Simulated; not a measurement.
# Au15K8, r2SCAN: a self-consistent calculation at fixed positions

Program: an electronic-structure code (development build), plane waves with its own PAW datasets. The cell is a crystal's, with a point defect. It was generated, and needn't be a real material.

## Input

Lengths are in Å, energies in eV and positions fractional. Keys for the starting density, mixing and convergence are left out.

```yaml
crystal:
  lattice:
    - [8.598399, 4.917268, -0.015743]
    - [-2.820595, 4.838394, 0.001394]
    - [2.873982, 4.87202, 9.756494]
  atoms:
    - { symbol: Au, position: [0.987917, 0.127957, 0.234342] }
    - { symbol: Au, position: [0.026958, 0.470171, 0.724746] }
    - { symbol: Au, position: [0.530913, 0.885908, 0.743806] }
    - { symbol: Au, position: [0.18388, 0.410356, 0.263663] }
    - { symbol: Au, position: [0.671284, 0.905724, 0.262975] }
    - { symbol: Au, position: [0.001219, 0.886665, 0.778159] }
    - { symbol: Au, position: [0.526481, 0.340615, 0.750324] }
    - { symbol: Au, position: [0.443285, 0.162554, 0.263532] }
    - { symbol: Au, position: [0.944844, 0.58713, 0.27717] }
    - { symbol: Au, position: [0.314555, 0.137771, 0.718126] }
    - { symbol: Au, position: [0.783291, 0.640742, 0.767405] }
    - { symbol: Au, position: [0.018984, 0.025243, 0.000436] }
    - { symbol: Au, position: [0.46571, 0.465823, 0.011189] }
    - { symbol: Au, position: [0.248904, 0.198699, 0.507389] }
    - { symbol: Au, position: [0.760695, 0.745142, 0.522407] }
    - { symbol: K, position: [0.200798, 0.567376, 0.926544] }
    - { symbol: K, position: [0.699655, 0.035991, 0.941637] }
    - { symbol: K, position: [0.127465, 0.749376, 0.429269] }
    - { symbol: K, position: [0.596781, 0.257413, 0.453446] }
    - { symbol: K, position: [0.401752, 0.741242, 0.527665] }
    - { symbol: K, position: [0.873001, 0.235735, 0.552341] }
    - { symbol: K, position: [0.328421, 0.968662, 0.02964] }
    - { symbol: K, position: [0.777066, 0.467854, 0.073035] }
kpoints:
  mp_grid: { grid: [2, 4, 2], shift: [0.5, 0.5, 0.0] }
magnetization:
  spin_polarized: false
scf:
  occupations: { method: cold, width: 0.0148 }
  lower_state_search: "off"
hamiltonian:
  pseudopotentials: { kind: paw }
  xc: r2scan
basis:
  ecutwfc: 500
```

## Result

- Free energy: -209796.0216 eV per cell, -9121.5662 eV per atom (its zero depends on the PAW datasets)
- Energy extrapolated to zero smearing: -209796.0216 eV per cell
- Valence electrons: 357
- k-points at the start of the run: 8
- Spin: not polarised

Electrons near each atom are the smooth valence density's integral over a sphere (radii in Å: Au 1.40, K 1.40). The spheres may overlap, only waves up to 11 Å⁻¹ are summed, and the values aren't ionic charges.

| Atom | Electrons |
|---|---|
| Au 1 | 17.86 |
| Au 2 | 17.96 |
| Au 3 | 17.95 |
| Au 4 | 17.94 |
| Au 5 | 17.83 |
| Au 6 | 17.94 |
| Au 7 | 17.95 |
| Au 8 | 17.89 |
| Au 9 | 17.90 |
| Au 10 | 17.95 |
| Au 11 | 17.97 |
| Au 12 | 17.81 |
| Au 13 | 17.83 |
| Au 14 | 17.90 |
| Au 15 | 17.84 |
| K 16 | 7.90 |
| K 17 | 7.90 |
| K 18 | 7.94 |
| K 19 | 7.94 |
| K 20 | 7.93 |
| K 21 | 7.93 |
| K 22 | 7.93 |
| K 23 | 7.88 |

Long-wave Fourier components of the smooth valence density, as its integral over the cell times exp(-iG·r), in electrons:

| h k l | d, Å | Re | Im |
|---|---|---|---|
| 0 0 1 | 9.764 | -8.38 | 19.3 |
| 1 0 0 | 8.845 | 10.7 | -0.35 |
| 1 0 1 | 8.822 | -3.38 | -18.0 |
| 1 0 -1 | 5.448 | 6.70 | 16.1 |
| 1 0 2 | 5.432 | -14.6 | -5.32 |
| 0 1 1 | 5.384 | -21.6 | -4.01 |
| 0 1 0 | 5.383 | 10.9 | -15.8 |
| 2 0 1 | 4.952 | 31.5 | 9.31 |
| 1 -1 0 | 4.893 | 41.6 | -23.6 |
| 0 0 2 | 4.882 | -63.6 | 3.42 |
| 1 1 1 | 4.858 | 67.4 | 8.02 |
| 2 0 0 | 4.422 | 34.9 | 3.83 |
| 2 0 2 | 4.411 | -37.3 | 12.4 |
| 1 -1 -1 | 4.378 | -23.4 | -4.77 |

This state isn't known to be the ground state.
